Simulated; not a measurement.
# Cu4Bi4S8, RPBE: a self-consistent calculation at fixed positions

Program: an electronic-structure code (development build), plane waves with its own PAW datasets. The cell is strained, with displaced atoms. It was generated, and needn't be a real material.

## Input

Lengths are in Å, energies in eV and positions fractional. Keys for the starting density, mixing and convergence are left out.

```yaml
crystal:
  lattice:
    - [6.179397, 0.017055, 0.052749]
    - [0.010875, 3.948866, 0.036068]
    - [0.125104, 0.134159, 14.473235]
  atoms:
    - { symbol: Cu, position: [0.739628, 0.74657, 0.169035] }
    - { symbol: Cu, position: [0.727405, 0.225532, 0.674334] }
    - { symbol: Cu, position: [0.243272, 0.761639, 0.331677] }
    - { symbol: Cu, position: [0.236434, 0.272662, 0.834613] }
    - { symbol: Bi, position: [0.21786, 0.221783, 0.07319] }
    - { symbol: Bi, position: [0.270451, 0.76303, 0.555857] }
    - { symbol: Bi, position: [0.722922, 0.232298, 0.440316] }
    - { symbol: Bi, position: [0.750518, 0.774811, 0.938093] }
    - { symbol: S, position: [0.655633, 0.246061, 0.097017] }
    - { symbol: S, position: [0.86861, 0.743201, 0.590914] }
    - { symbol: S, position: [0.156961, 0.235981, 0.395859] }
    - { symbol: S, position: [0.350669, 0.732692, 0.896279] }
    - { symbol: S, position: [0.127422, 0.750134, 0.187891] }
    - { symbol: S, position: [0.400881, 0.265984, 0.669844] }
    - { symbol: S, position: [0.624371, 0.738475, 0.323774] }
    - { symbol: S, position: [0.865054, 0.231588, 0.826495] }
kpoints:
  mp_grid: { grid: [3, 5, 2], shift: [0.5, 0.0, 0.5] }
magnetization:
  spin_polarized: false
scf:
  occupations: { method: fermi_dirac }
  lower_state_search: "off"
hamiltonian:
  pseudopotentials: { kind: paw }
  xc: rpbe
basis:
  ecutwfc: 420
```

## Result

- Free energy: -83417.5618 eV per cell, -5213.5976 eV per atom (its zero depends on the PAW datasets)
- Energy extrapolated to zero smearing: -83417.5421 eV per cell
- Valence electrons: 184
- k-points at the start of the run: 15
- Spin: not polarised

Electrons near each atom are the smooth valence density's integral over a sphere (radii in Å: Cu 1.40, Bi 1.40, S 1.32). The spheres may overlap, only waves up to 11 Å⁻¹ are summed, and the values aren't ionic charges.

| Atom | Electrons |
|---|---|
| Cu 1 | 18.66 |
| Cu 2 | 18.80 |
| Cu 3 | 18.90 |
| Cu 4 | 18.65 |
| Bi 5 | 12.68 |
| Bi 6 | 12.73 |
| Bi 7 | 12.66 |
| Bi 8 | 12.74 |
| S 9 | 5.37 |
| S 10 | 5.35 |
| S 11 | 5.41 |
| S 12 | 5.42 |
| S 13 | 5.44 |
| S 14 | 5.53 |
| S 15 | 5.38 |
| S 16 | 5.43 |

Long-wave Fourier components of the smooth valence density, as the integral over the cell of the density times exp(-iG·r), in electrons:

| h k l | d, Å | Re | Im |
|---|---|---|---|
| 0 0 1 | 14.470 | -0.47 | -1.65 |
| 0 0 2 | 7.235 | -7.22 | 1.24 |
| 1 0 0 | 6.179 | -3.02 | 0.41 |
| 1 0 1 | 5.718 | 1.04 | -0.42 |
| 1 0 -1 | 5.647 | 5.60 | 3.77 |
| 0 0 3 | 4.823 | -4.16 | -0.01 |
| 1 0 2 | 4.739 | 29.8 | 2.67 |
| 1 0 -2 | 4.659 | -29.7 | -3.05 |
| 0 1 0 | 3.948 | 5.86 | 0.40 |
| 1 0 3 | 3.834 | -5.78 | 1.79 |
| 0 1 1 | 3.827 | 43.5 | -2.18 |
| 0 1 -1 | 3.792 | -46.9 | 0.04 |
| 1 0 -3 | 3.771 | -9.94 | 2.16 |
| 0 0 4 | 3.618 | -42.0 | 0.75 |

This state isn't known to be the ground state.
